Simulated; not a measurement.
# Ta2Al2O8, r2SCAN: a self-consistent calculation at fixed positions

Program: an electronic-structure code (development build), plane waves with its own PAW datasets. The cell matches entry 2002498 of the Crystallography Open Database, at 1.016 times its volume per atom.

## Input

Lengths are in Å, energies in eV and positions fractional. Keys for the starting density, mixing and convergence are left out.

```yaml
crystal:
  lattice:
    - [6.09977986, 1.8980444, 0.0]
    - [6.09977986, -1.8980444, 0.0]
    - [1.97545404, 0.0, -6.17501801]
  atoms:
    - { symbol: Ta, position: [0.1055, 0.1055, 0.7673] }
    - { symbol: Ta, position: [0.8945, 0.8945, 0.2327] }
    - { symbol: Al, position: [0.1996, 0.1996, 0.1824] }
    - { symbol: Al, position: [0.8004, 0.8004, 0.8176] }
    - { symbol: O, position: [0.141, 0.141, 0.474] }
    - { symbol: O, position: [0.859, 0.859, 0.526] }
    - { symbol: O, position: [0.262, 0.262, 0.86] }
    - { symbol: O, position: [0.738, 0.738, 0.14] }
    - { symbol: O, position: [0.058, 0.058, 0.134] }
    - { symbol: O, position: [0.942, 0.942, 0.866] }
    - { symbol: O, position: [0.64, 0.64, 0.8] }
    - { symbol: O, position: [0.36, 0.36, 0.2] }
kpoints:
  mp_grid: { grid: [5, 5, 3], shift: [0.0, 0.0, 0.5] }
magnetization:
  spin_polarized: false
scf:
  occupations: { method: fermi_dirac, width: 0.0641 }
  lower_state_search: "off"
hamiltonian:
  pseudopotentials: { kind: paw }
  xc: r2scan
basis:
  ecutwfc: 500
```

## Result

- Free energy: -25535.6988 eV per cell, -2127.9749 eV per atom (its zero depends on the PAW datasets)
- Energy extrapolated to zero smearing: -25535.6988 eV per cell
- Valence electrons: 80
- k-points at the start of the run: 24
- Spin: not polarised

Electrons near each atom are the smooth valence density's integral over a sphere (radii in Å: Ta 1.40, Al 1.40, O 0.95). The spheres may overlap, only waves up to 11 Å⁻¹ are summed, and the values aren't ionic charges.

| Atom | Electrons |
|---|---|
| Ta 1 | 11.98 |
| Ta 2 | 11.98 |
| Al 3 | 3.65 |
| Al 4 | 3.65 |
| O 5 | 5.86 |
| O 6 | 5.86 |
| O 7 | 5.87 |
| O 8 | 5.87 |
| O 9 | 5.87 |
| O 10 | 5.87 |
| O 11 | 5.90 |
| O 12 | 5.90 |

Long-wave Fourier components of the smooth valence density, as the integral over the cell of the density times exp(-iG·r), in electrons:

| h k l | d, Å | Re | Im |
|---|---|---|---|
| 0 0 1 | 6.175 | 10.9 | 0.00 |
| 1 1 0 | 5.810 | -5.01 | 0.00 |
| 1 1 1 | 5.072 | 18.2 | 0.00 |
| 1 1 -1 | 3.705 | -15.8 | 0.00 |
| 0 1 0 | 3.608 | 21.1 | 0.00 |
| 1 0 0 | 3.608 | 21.1 | 0.00 |
| 0 1 1 | 3.252 | 3.15 | 0.00 |
| 1 0 1 | 3.252 | 3.15 | 0.00 |
| 1 1 2 | 3.154 | 1.05 | 0.00 |
| 0 0 2 | 3.087 | -14.8 | 0.00 |
| 2 2 1 | 3.005 | 10.2 | 0.00 |
| 0 1 -1 | 2.994 | -5.00 | 0.00 |
| 1 0 -1 | 2.994 | -5.00 | 0.00 |
| 2 2 0 | 2.905 | -17.6 | 0.00 |

This state isn't known to be the ground state.
